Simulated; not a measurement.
# Ge2LaSnCo, r2SCAN: a self-consistent calculation at fixed positions

Program: an electronic-structure code (development build), plane waves with its own PAW datasets. The cell is a crystal's, with a point defect. It was generated, and needn't be a real material.

## Input

Lengths are in Å, energies in eV and positions fractional. Keys for the starting density, mixing and convergence are left out.

```yaml
crystal:
  lattice:
    - [-0.039126, 4.20898, 0.021116]
    - [4.618478, -0.039126, -0.192786]
    - [2.508357, 2.060975, -5.333775]
  atoms:
    - { symbol: Ge, position: [0.790287, 0.772297, 0.450838] }
    - { symbol: La, position: [0.292141, 0.248016, 0.367462] }
    - { symbol: Ge, position: [0.667379, 0.178385, 0.757483] }
    - { symbol: Sn, position: [0.081968, 0.558317, 0.821801] }
    - { symbol: Co, position: [0.987579, 0.991896, 0.02577] }
kpoints:
  mp_grid: { grid: [5, 5, 4], shift: [0.0, 0.5, 0.0] }
magnetization:
  spin_polarized: false
scf:
  occupations: { method: fermi_dirac }
  lower_state_search: "off"
hamiltonian:
  pseudopotentials: { kind: paw }
  xc: r2scan
basis:
  ecutwfc: 500
```

## Result

- Free energy: -26041.6310 eV per cell, -5208.3262 eV per atom (its zero depends on the PAW datasets)
- Energy extrapolated to zero smearing: -26041.5950 eV per cell
- Valence electrons: 70
- k-points at the start of the run: 51
- Spin: not polarised

Electrons near each atom are the smooth valence density's integral over a sphere (radii in Å: Ge 1.40, La 1.40, Sn 1.40, Co 1.39). The spheres may overlap, only waves up to 11 Å⁻¹ are summed, and the values aren't ionic charges.

| Atom | Electrons |
|---|---|
| Ge 1 | 13.30 |
| La 2 | 8.30 |
| Ge 3 | 13.13 |
| Sn 4 | 12.49 |
| Co 5 | 16.95 |

Long-wave Fourier components of the smooth valence density, as its integral over the cell times exp(-iG·r), in electrons:

| h k l | d, Å | Re | Im |
|---|---|---|---|
| 0 0 1 | 5.234 | 3.97 | 10.6 |
| 0 1 1 | 4.351 | 14.6 | -11.4 |
| 0 1 0 | 4.092 | 11.6 | -0.67 |
| 1 0 0 | 3.916 | 18.6 | 10.9 |
| 1 0 1 | 3.893 | 9.98 | -6.75 |
| 1 -1 0 | 3.134 | 8.60 | -1.34 |
| 1 1 1 | 3.081 | 10.0 | 5.00 |
| 0 1 2 | 2.900 | 10.4 | 6.74 |
| 1 -1 -1 | 2.767 | -1.41 | 25.6 |
| 1 1 2 | 2.714 | -5.12 | -21.9 |
| 1 0 -1 | 2.697 | 16.8 | -5.94 |
| 0 1 -1 | 2.676 | 1.39 | -0.52 |
| 1 0 2 | 2.675 | 14.0 | 4.10 |
| 1 -1 1 | 2.617 | -3.60 | -19.6 |

This state isn't known to be the ground state.
